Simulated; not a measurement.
# Cl6Ru2, a composed functional: a self-consistent calculation at fixed positions

Program: an electronic-structure code (development build), plane waves with its own PAW datasets. The cell is strained, with displaced atoms. It was generated, and needn't be a real material.

## Input

Lengths are in Å, energies in eV and positions fractional. Keys for the starting density, mixing and convergence are left out.

```yaml
crystal:
  lattice:
    - [6.0009, -0.079985, -0.201687]
    - [-3.069719, 5.26537, 0.137748]
    - [-0.186144, 0.03933, 5.603838]
  atoms:
    - { symbol: Cl, position: [0.311692, 0.983983, 0.213933] }
    - { symbol: Cl, position: [0.287655, 0.284436, 0.792058] }
    - { symbol: Cl, position: [0.976429, 0.282332, 0.237295] }
    - { symbol: Cl, position: [0.689736, 0.958729, 0.721352] }
    - { symbol: Cl, position: [0.72633, 0.712543, 0.269282] }
    - { symbol: Cl, position: [0.984847, 0.682596, 0.758621] }
    - { symbol: Ru, position: [0.920782, 0.992396, 0.99254] }
    - { symbol: Ru, position: [0.006723, 0.96604, 0.489819] }
kpoints:
  mp_grid: { grid: [2, 2, 2], shift: [0, 0, 0] }
magnetization:
  spin_polarized: false
scf:
  occupations: { method: fermi_dirac }
hamiltonian:
  pseudopotentials: { kind: paw }
  xc:
    exchange: pbe
    correlation: pbe
    exx: [{ coeff: 0.237, omega: 1.049 }, { coeff: 0.042 }]
basis:
  ecutwfc: 420
```

## Result

The hybrid ran on the mesh above. Its free energy and density were then corrected to a 4×4×3 mesh, by adding the change that a PBE run showed between the two meshes.

- Free energy: -18241.0745 eV per cell, -2280.1343 eV per atom (its zero depends on the PAW datasets)
- Valence electrons: 74
- k-points at the start of the run: 8
- Spin: not polarised

Electrons near each atom are the smooth valence density's integral over a sphere (radii in Å: Cl 1.28, Ru 1.40). The spheres may overlap, only waves up to 11 Å⁻¹ are summed, and the values aren't ionic charges.

| Atom | Electrons |
|---|---|
| Cl 1 | 6.21 |
| Cl 2 | 6.29 |
| Cl 3 | 6.38 |
| Cl 4 | 6.75 |
| Cl 5 | 6.76 |
| Cl 6 | 6.34 |
| Ru 7 | 16.07 |
| Ru 8 | 15.77 |

Long-wave Fourier components of the smooth valence density, as the integral over the cell of the density times exp(-iG·r), in electrons:

| h k l | d, Å | Re | Im |
|---|---|---|---|
| 0 0 1 | 5.594 | 1.85 | -0.33 |
| 1 -1 0 | 5.255 | 28.8 | 2.28 |
| 0 1 0 | 5.224 | 31.1 | 4.95 |
| 1 0 0 | 5.139 | 29.3 | 7.01 |
| 1 -1 -1 | 3.960 | -0.21 | 5.00 |
| 1 0 -1 | 3.884 | -1.50 | 3.14 |
| 0 1 1 | 3.842 | -0.29 | -5.03 |
| 0 1 -1 | 3.794 | 0.68 | -2.55 |
| 1 -1 1 | 3.712 | -1.19 | 7.55 |
| 1 0 1 | 3.692 | -0.67 | 2.07 |
| 1 -2 0 | 3.045 | 8.74 | 0.63 |
| 2 -1 0 | 2.995 | 5.99 | 5.86 |
| 1 1 0 | 2.977 | 6.46 | 5.99 |
| 0 0 2 | 2.797 | 0.14 | 1.71 |

This state isn't known to be the ground state.
